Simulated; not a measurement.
# SeTe3V3, a composed functional: a self-consistent calculation at fixed positions

Program: an electronic-structure code (development build), plane waves with its own PAW datasets. The cell is a crystal's, with a point defect. It was generated, and needn't be a real material.

## Input

Lengths are in Å, energies in eV and positions fractional. Keys for the starting density, mixing and convergence are left out.

```yaml
crystal:
  lattice:
    - [-0.000604, 3.688919, 0.010816]
    - [6.933012, -1.845606, 0.205942]
    - [2.806904, -0.017841, -5.714878]
  atoms:
    - { symbol: Se, position: [0.077108, 0.209548, 0.521331] }
    - { symbol: Te, position: [0.933939, 0.794056, 0.44374] }
    - { symbol: V, position: [0.96744, 0.028464, 0.975713] }
    - { symbol: Te, position: [0.658506, 0.285739, 0.018993] }
    - { symbol: Te, position: [0.356569, 0.722849, 0.964323] }
    - { symbol: V, position: [0.23228, 0.514553, 0.701746] }
    - { symbol: V, position: [0.718547, 0.509746, 0.296648] }
kpoints:
  mp_grid: { grid: [5, 3, 3], shift: [0.0, 0.0, 0.5] }
magnetization:
  spin_polarized: false
scf:
  occupations: { method: fermi_dirac }
  lower_state_search: "off"
hamiltonian:
  pseudopotentials: { kind: paw }
  xc: { exchange: r2scan, correlation: pbe }
basis:
  ecutwfc: 500
```

## Result

- Free energy: -35212.9330 eV per cell, -5030.4190 eV per atom (its zero depends on the PAW datasets)
- Energy extrapolated to zero smearing: -35212.7956 eV per cell
- Valence electrons: 103
- k-points at the start of the run: 23
- Spin: not polarised

Electrons near each atom are the smooth valence density's integral over a sphere (radii in Å: Se 1.40, Te 1.40, V 1.40). The spheres may overlap, only waves up to 11 Å⁻¹ are summed, and the values aren't ionic charges.

| Atom | Electrons |
|---|---|
| Se 1 | 15.05 |
| Te 2 | 14.32 |
| V 3 | 12.08 |
| Te 4 | 14.35 |
| Te 5 | 14.31 |
| V 6 | 12.18 |
| V 7 | 12.08 |

Long-wave Fourier components of the smooth valence density, as its integral over the cell times exp(-iG·r), in electrons:

| h k l | d, Å | Re | Im |
|---|---|---|---|
| 0 1 0 | 6.316 | -9.66 | -0.81 |
| 0 0 1 | 5.798 | 4.30 | 0.31 |
| 0 1 1 | 5.569 | 7.10 | -0.33 |
| 0 1 -1 | 3.595 | 3.03 | -0.99 |
| 1 0 0 | 3.543 | 16.2 | 1.12 |
| 1 -1 0 | 3.539 | 9.33 | 4.55 |
| 0 2 1 | 3.432 | 7.72 | 1.15 |
| 1 -1 -1 | 3.198 | 4.00 | 6.60 |
| 1 0 1 | 3.183 | -0.18 | 5.36 |
| 0 1 2 | 3.179 | 8.58 | -3.03 |
| 0 2 0 | 3.158 | -11.3 | -5.12 |
| 0 0 2 | 2.899 | 28.5 | 7.14 |
| 1 0 -1 | 2.885 | -38.8 | 2.57 |
| 1 -1 1 | 2.869 | -38.4 | -2.28 |

This state isn't known to be the ground state.
